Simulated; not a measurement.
# Pb2Cd2Li4, PBE: a self-consistent calculation at fixed positions

Program: an electronic-structure code (development build), plane waves with its own PAW datasets. The cell is strained, with displaced atoms. It was generated, and needn't be a real material.

## Input

Lengths are in Å, energies in eV and positions fractional. Keys for the starting density, mixing and convergence are left out.

```yaml
crystal:
  lattice:
    - [-3.646525, 6.793337, 3.164821]
    - [3.490641, -0.09656, 3.202058]
    - [3.345618, 3.221984, 0.048462]
  atoms:
    - { symbol: Pb, position: [0.260764, 0.726905, 0.532883] }
    - { symbol: Pb, position: [0.767109, 0.268914, 0.468222] }
    - { symbol: Cd, position: [0.975122, 0.964184, 0.019731] }
    - { symbol: Cd, position: [0.49283, 0.473794, 0.029989] }
    - { symbol: Li, position: [0.122914, 0.374474, 0.276187] }
    - { symbol: Li, position: [0.646263, 0.843376, 0.214406] }
    - { symbol: Li, position: [0.344603, 0.098117, 0.803979] }
    - { symbol: Li, position: [0.873237, 0.575588, 0.779531] }
kpoints:
  mp_grid: { grid: [3, 5, 5], shift: [0.0, 0.5, 0.0] }
magnetization:
  spin_polarized: false
scf:
  occupations: { method: fermi_dirac }
  lower_state_search: "off"
hamiltonian:
  pseudopotentials: { kind: paw }
  xc: pbe
basis:
  ecutwfc: 420
```

## Result

- Free energy: -41141.9480 eV per cell, -5142.7435 eV per atom (its zero depends on the PAW datasets)
- Energy extrapolated to zero smearing: -41141.9098 eV per cell
- Valence electrons: 80
- k-points at the start of the run: 38
- Spin: not polarised

Electrons near each atom are the smooth valence density's integral over a sphere (radii in Å: Pb 1.40, Cd 1.40, Li 1.40). The spheres may overlap, only waves up to 11 Å⁻¹ are summed, and the values aren't ionic charges.

| Atom | Electrons |
|---|---|
| Pb 1 | 12.14 |
| Pb 2 | 12.18 |
| Cd 3 | 18.82 |
| Cd 4 | 18.74 |
| Li 5 | 2.83 |
| Li 6 | 2.88 |
| Li 7 | 2.83 |
| Li 8 | 2.90 |

Long-wave Fourier components of the smooth valence density, as its integral over the cell times exp(-iG·r), in electrons:

| h k l | d, Å | Re | Im |
|---|---|---|---|
| 1 0 0 | 7.780 | 0.97 | 1.97 |
| 0 1 1 | 4.068 | -0.24 | 2.51 |
| 1 0 1 | 3.922 | 3.28 | 2.85 |
| 1 -1 0 | 3.918 | 12.4 | -1.05 |
| 0 1 0 | 3.896 | -3.15 | 0.89 |
| 2 0 0 | 3.890 | 10.3 | 9.39 |
| 1 1 1 | 3.782 | 11.9 | 5.56 |
| 0 0 1 | 3.707 | 13.5 | -4.74 |
| 1 -1 -1 | 3.451 | 38.7 | 0.40 |
| 2 0 1 | 3.328 | 36.7 | -1.02 |
| 2 -1 0 | 3.203 | 0.21 | 2.14 |
| 1 1 0 | 3.168 | 34.7 | 5.50 |
| 2 1 1 | 2.982 | -0.32 | 3.94 |
| 1 0 -1 | 2.967 | -4.29 | 1.08 |

This state isn't known to be the ground state.
